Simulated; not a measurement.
# Er2SO2, a composed functional: a self-consistent calculation at fixed positions

Program: an electronic-structure code (development build), plane waves with its own PAW datasets. The cell is a known structure type with other elements put in, at an estimated volume. It was generated, and needn't be a real material.

## Input

Lengths are in Å, energies in eV and positions fractional. Keys for the starting density, mixing and convergence are left out.

```yaml
crystal:
  lattice:
    - [3.751525, 0.0, 0.0]
    - [-1.875763, 3.248919, 0.0]
    - [0.0, 0.0, 6.545896]
  atoms:
    - { symbol: Er, position: [0.3333, 0.6667, 0.29] }
    - { symbol: Er, position: [0.6667, 0.3333, 0.71] }
    - { symbol: S, position: [0.0, 0.0, 0.0] }
    - { symbol: O, position: [0.3333, 0.6667, 0.64] }
    - { symbol: O, position: [0.6667, 0.3333, 0.36] }
kpoints:
  mp_grid: { grid: [3, 3, 2], shift: [0, 0, 0] }
magnetization:
  spin_polarized: false
scf:
  occupations: { method: fermi_dirac }
hamiltonian:
  pseudopotentials: { kind: paw }
  xc:
    exchange: pbe
    correlation: pbe
    exx: { coeff: 0.254, omega: 0.157 }
basis:
  ecutwfc: 420
```

## Result

The hybrid ran on the mesh above. Its free energy and density were then corrected to a 6×6×3 mesh, by adding the change that a PBE run showed between the two meshes.

- Free energy: -26212.6285 eV per cell, -5242.5257 eV per atom (its zero depends on the PAW datasets)
- Valence electrons: 62
- k-points at the start of the run: 8
- Spin: not polarised

Electrons near each atom are the smooth valence density's integral over a sphere (radii in Å: Er 1.40, S 1.32, O 0.95). The spheres may overlap, only waves up to 11 Å⁻¹ are summed, and the values aren't ionic charges.

| Atom | Electrons |
|---|---|
| Er 1 | 20.06 |
| Er 2 | 20.06 |
| S 3 | 5.41 |
| O 4 | 5.78 |
| O 5 | 5.78 |

Long-wave Fourier components of the smooth valence density, as its integral over the cell times exp(-iG·r), in electrons:

| h k l | d, Å | Re | Im |
|---|---|---|---|
| 0 0 1 | 6.546 | -11.9 | 0.00 |
| 0 0 2 | 3.273 | -25.4 | 0.00 |
| 0 1 0 | 3.249 | -17.0 | 0.00 |
| 1 0 0 | 3.249 | -17.0 | 0.00 |
| 1 -1 0 | 3.249 | -17.0 | 0.00 |
| 0 1 1 | 2.910 | 26.8 | 0.00 |
| 0 1 -1 | 2.910 | -8.78 | 0.00 |
| 1 0 1 | 2.910 | -8.78 | 0.00 |
| 1 0 -1 | 2.910 | 26.8 | 0.00 |
| 1 -1 1 | 2.910 | 26.8 | 0.00 |
| 1 -1 -1 | 2.910 | -8.76 | 0.00 |
| 0 1 2 | 2.306 | 8.73 | 0.00 |
| 0 1 -2 | 2.306 | 16.1 | 0.00 |
| 1 0 2 | 2.306 | 16.1 | 0.00 |

A later search on this cell and these settings reached a state 209 meV per atom lower, so the state above isn't the ground state.
